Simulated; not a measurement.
# Sr2Ti2O6, PBE +U: a self-consistent calculation at fixed positions

Program: an electronic-structure code (development build), plane waves with its own PAW datasets. The cell matches entry 1512124 of the Crystallography Open Database, at 1.032 times its volume per atom.

## Input

Lengths are in Å, energies in eV and positions fractional. Keys for the starting density, mixing and convergence are left out.

```yaml
crystal:
  lattice:
    - [3.94013349, 0.0, 3.94013349]
    - [0.0, 3.94013349, 0.0]
    - [3.94013349, 0.0, -3.94013349]
  atoms:
    - { symbol: Sr, position: [0.0, 0.5, 0.5] }
    - { symbol: Sr, position: [0.5, 0.5, 0.0] }
    - { symbol: Ti, position: [0.0, 0.0, 0.0] }
    - { symbol: Ti, position: [0.5, 0.0, 0.5] }
    - { symbol: O, position: [0.25, 0.0, 0.25] }
    - { symbol: O, position: [0.75, 0.0, 0.75] }
    - { symbol: O, position: [0.0, 0.5, 0.0] }
    - { symbol: O, position: [0.5, 0.5, 0.5] }
    - { symbol: O, position: [0.25, 0.0, 0.75] }
    - { symbol: O, position: [0.75, 0.0, 0.25] }
kpoints:
  mp_grid: { grid: [3, 5, 3], shift: [0.0, 0.0, 0.0] }
magnetization:
  spin_polarized: true
scf:
  occupations: { method: fermi_dirac }
hamiltonian:
  pseudopotentials: { kind: paw }
  xc: pbe
  hubbard:
    projectors: all-electron-ortho-atomic
    sites:
      - { species: Ti, l: d, u_eff: 3.73 }
      - { species: O, l: p, u_eff: 4.18 }
basis:
  ecutwfc: 420
```

## Result

- Free energy: -15493.6550 eV per cell, -1549.3655 eV per atom (its zero depends on the PAW datasets)
- Energy extrapolated to zero smearing: -15493.6550 eV per cell
- Valence electrons: 80
- k-points at the start of the run: 9
- Spin: collinear, with every site's spin moment under 0.01 μB

Electrons near each atom are the smooth valence density's integral over a sphere (radii in Å: Sr 1.40, Ti 1.40, O 0.95). The spheres may overlap, only waves up to 11 Å⁻¹ are summed, and the values aren't ionic charges.

| Atom | Electrons |
|---|---|
| Sr 1 | 8.03 |
| Sr 2 | 8.03 |
| Ti 3 | 11.72 |
| Ti 4 | 11.72 |
| O 5 | 5.80 |
| O 6 | 5.80 |
| O 7 | 5.80 |
| O 8 | 5.80 |
| O 9 | 5.80 |
| O 10 | 5.80 |

Long-wave Fourier components of the smooth valence density, as its integral over the cell times exp(-iG·r), in electrons:

| h k l | d, Å | Re | Im |
|---|---|---|---|
| 1 0 1 | 3.940 | 15.1 | 0.00 |
| 0 1 0 | 3.940 | 15.1 | 0.00 |
| 1 0 -1 | 3.940 | 15.1 | 0.00 |
| 0 0 2 | 2.786 | 12.9 | 0.00 |
| 1 1 1 | 2.786 | 12.9 | 0.00 |
| 1 1 -1 | 2.786 | 12.9 | 0.00 |
| 1 -1 1 | 2.786 | 12.9 | 0.00 |
| 1 -1 -1 | 2.786 | 12.9 | 0.00 |
| 2 0 0 | 2.786 | 12.9 | 0.00 |
| 2 1 0 | 2.275 | -16.9 | 0.00 |
| 2 -1 0 | 2.275 | -16.9 | 0.00 |
| 0 1 2 | 2.275 | -16.9 | 0.00 |
| 0 1 -2 | 2.275 | -16.9 | 0.00 |
| 2 0 2 | 1.970 | 31.8 | 0.00 |

This state isn't known to be the ground state.
